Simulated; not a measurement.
# YCl6LiCs2Br, LDA: a self-consistent calculation at fixed positions

Program: an electronic-structure code (development build), plane waves with its own PAW datasets. The cell is a crystal's, with a point defect. It was generated, and needn't be a real material.

## Input

Lengths are in Å, energies in eV and positions fractional. Keys for the starting density, mixing and convergence are left out.

```yaml
crystal:
  lattice:
    - [-0.028445, 5.336578, 5.460418]
    - [5.317622, 0.062731, 5.369242]
    - [5.349074, 5.276854, 0.031279]
  atoms:
    - { symbol: "Y", position: [0.991435, 0.008504, 0.022706] }
    - { symbol: Cl, position: [0.728723, 0.248192, 0.271597] }
    - { symbol: Cl, position: [0.258055, 0.747281, 0.240082] }
    - { symbol: Cl, position: [0.263918, 0.752833, 0.742791] }
    - { symbol: Cl, position: [0.739776, 0.277298, 0.741347] }
    - { symbol: Cl, position: [0.255778, 0.263325, 0.739737] }
    - { symbol: Cl, position: [0.750176, 0.747969, 0.244013] }
    - { symbol: Li, position: [0.518406, 0.471975, 0.509749] }
    - { symbol: Cs, position: [0.240584, 0.248892, 0.259417] }
    - { symbol: Cs, position: [0.733003, 0.768798, 0.751179] }
    - { symbol: Br, position: [0.787673, 0.459854, 0.224661] }
kpoints:
  mp_grid: { grid: [3, 3, 3], shift: [0.5, 0.0, 0.0] }
magnetization:
  spin_polarized: false
scf:
  occupations: { method: methfessel_paxton, width: 0.0697 }
  lower_state_search: "off"
hamiltonian:
  pseudopotentials: { kind: paw }
  xc: lda
total_charge: -1
basis:
  ecutwfc: 420
```

## Result

- Free energy: -23917.5520 eV per cell, -2174.3229 eV per atom (its zero depends on the PAW datasets)
- Energy extrapolated to zero smearing: -23917.5521 eV per cell
- Valence electrons: 82
- k-points at the start of the run: 14
- Spin: not polarised

Electrons near each atom are the smooth valence density's integral over a sphere (radii in Å: Y 1.40, Cl 1.28, Li 1.40, Cs 1.40, Br 1.40). The spheres may overlap, only waves up to 11 Å⁻¹ are summed, and the values aren't ionic charges.

| Atom | Electrons |
|---|---|
| Y 1 | 9.05 |
| Cl 2 | 7.09 |
| Cl 3 | 6.23 |
| Cl 4 | 6.19 |
| Cl 5 | 6.21 |
| Cl 6 | 6.20 |
| Cl 7 | 6.45 |
| Li 8 | 3.14 |
| Cs 9 | 6.70 |
| Cs 10 | 6.70 |
| Br 11 | 7.66 |

Long-wave Fourier components of the smooth valence density, as its integral over the cell times exp(-iG·r), in electrons:

| h k l | d, Å | Re | Im |
|---|---|---|---|
| 1 0 0 | 6.234 | 5.17 | 6.02 |
| 1 1 1 | 6.191 | 0.93 | -2.18 |
| 0 0 1 | 6.142 | 5.64 | -6.41 |
| 0 1 0 | 6.095 | 0.31 | -2.20 |
| 1 1 0 | 5.398 | 9.89 | -5.37 |
| 0 1 1 | 5.347 | 7.76 | 4.90 |
| 1 0 1 | 5.274 | 15.1 | -2.80 |
| 1 0 -1 | 3.820 | 4.74 | 3.31 |
| 2 1 1 | 3.817 | 7.76 | -3.89 |
| 1 2 1 | 3.778 | 11.6 | -0.01 |
| 1 1 2 | 3.756 | 6.63 | 1.87 |
| 1 -1 0 | 3.754 | 6.25 | -2.91 |
| 0 1 -1 | 3.730 | 8.35 | -0.51 |
| 2 1 0 | 3.276 | 5.60 | -0.46 |

This state isn't known to be the ground state.
